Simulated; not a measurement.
# Au4Tm2In2, PBE +U: a self-consistent calculation at fixed positions

Program: an electronic-structure code (development build), plane waves with its own PAW datasets. The cell is strained, with displaced atoms. It was generated, and needn't be a real material.

## Input

Lengths are in Å, energies in eV and positions fractional. Keys for the starting density, mixing and convergence are left out.

```yaml
crystal:
  lattice:
    - [-3.453126, 7.043114, 3.516595]
    - [3.416421, 0.026932, 3.426026]
    - [3.439616, 3.512934, 0.003737]
  atoms:
    - { symbol: Au, position: [0.125486, 0.412787, 0.244401] }
    - { symbol: Au, position: [0.615636, 0.838204, 0.322683] }
    - { symbol: Au, position: [0.323693, 0.124761, 0.761383] }
    - { symbol: Au, position: [0.885755, 0.60289, 0.750955] }
    - { symbol: Tm, position: [0.266876, 0.720399, 0.565185], spin: 2.0 }
    - { symbol: Tm, position: [0.781126, 0.286962, 0.465853], spin: 2.0 }
    - { symbol: In, position: [0.973717, 0.966072, 0.006883] }
    - { symbol: In, position: [0.513755, 0.465074, 0.050729] }
kpoints:
  mp_grid: { grid: [3, 4, 5], shift: [0.0, 0.5, 0.0] }
magnetization:
  spin_polarized: true
scf:
  occupations: { method: fermi_dirac, width: 0.0198 }
hamiltonian:
  pseudopotentials: { kind: paw }
  xc: pbe
  hubbard:
    projectors: all-electron-ortho-atomic
    sites: [{ species: Tm, l: f, u: 3.66, j: 0.57 }]
basis:
  ecutwfc: 420
```

## Result

- Free energy: -89619.0562 eV per cell, -11202.3820 eV per atom (its zero depends on the PAW datasets)
- Energy extrapolated to zero smearing: -89619.0467 eV per cell
- Valence electrons: 148
- k-points at the start of the run: 30
- Spin: collinear
- Total spin moment of the cell: about 3.0 μB

Electrons near each atom are the smooth valence density's integral over a sphere (radii in Å: Au 1.40, Tm 1.40, In 1.40). The spheres may overlap, only waves up to 11 Å⁻¹ are summed, and the values aren't ionic charges. The spin moments are the program's own, from other spheres that don't overlap.

| Atom | Electrons | Spin moment, μB |
|---|---|---|
| Au 1 | 17.94 | 0.00 |
| Au 2 | 17.92 | 0.00 |
| Au 3 | 17.97 | 0.00 |
| Au 4 | 17.95 | 0.00 |
| Tm 5 | 21.03 | 1.53 |
| Tm 6 | 20.96 | 1.47 |
| In 7 | 11.56 | 0.00 |
| In 8 | 11.44 | 0.00 |

Long-wave Fourier components of the smooth valence density, as the integral over the cell of the density times exp(-iG·r), in electrons:

| h k l | d, Å | Re | Im |
|---|---|---|---|
| 1 0 0 | 8.067 | 6.46 | -2.29 |
| 1 0 1 | 4.208 | 16.8 | 1.01 |
| 0 1 1 | 4.147 | -1.97 | 0.79 |
| 0 1 0 | 4.133 | -13.7 | 3.42 |
| 2 0 0 | 4.033 | -21.5 | 9.28 |
| 1 1 1 | 4.004 | -7.03 | 11.0 |
| 0 0 1 | 4.000 | -20.8 | 1.46 |
| 1 -1 0 | 3.963 | -16.4 | 1.74 |
| 2 0 1 | 3.510 | -3.57 | -15.9 |
| 1 1 0 | 3.446 | -2.28 | -7.21 |
| 1 -1 -1 | 3.437 | 0.03 | -9.61 |
| 2 1 1 | 3.205 | -2.97 | -1.41 |
| 1 0 -1 | 3.174 | -8.78 | -7.58 |
| 2 -1 0 | 3.170 | -5.05 | -3.31 |

This state isn't known to be the ground state. An open f shell has many self-consistent states, and a run often ends in a higher one.
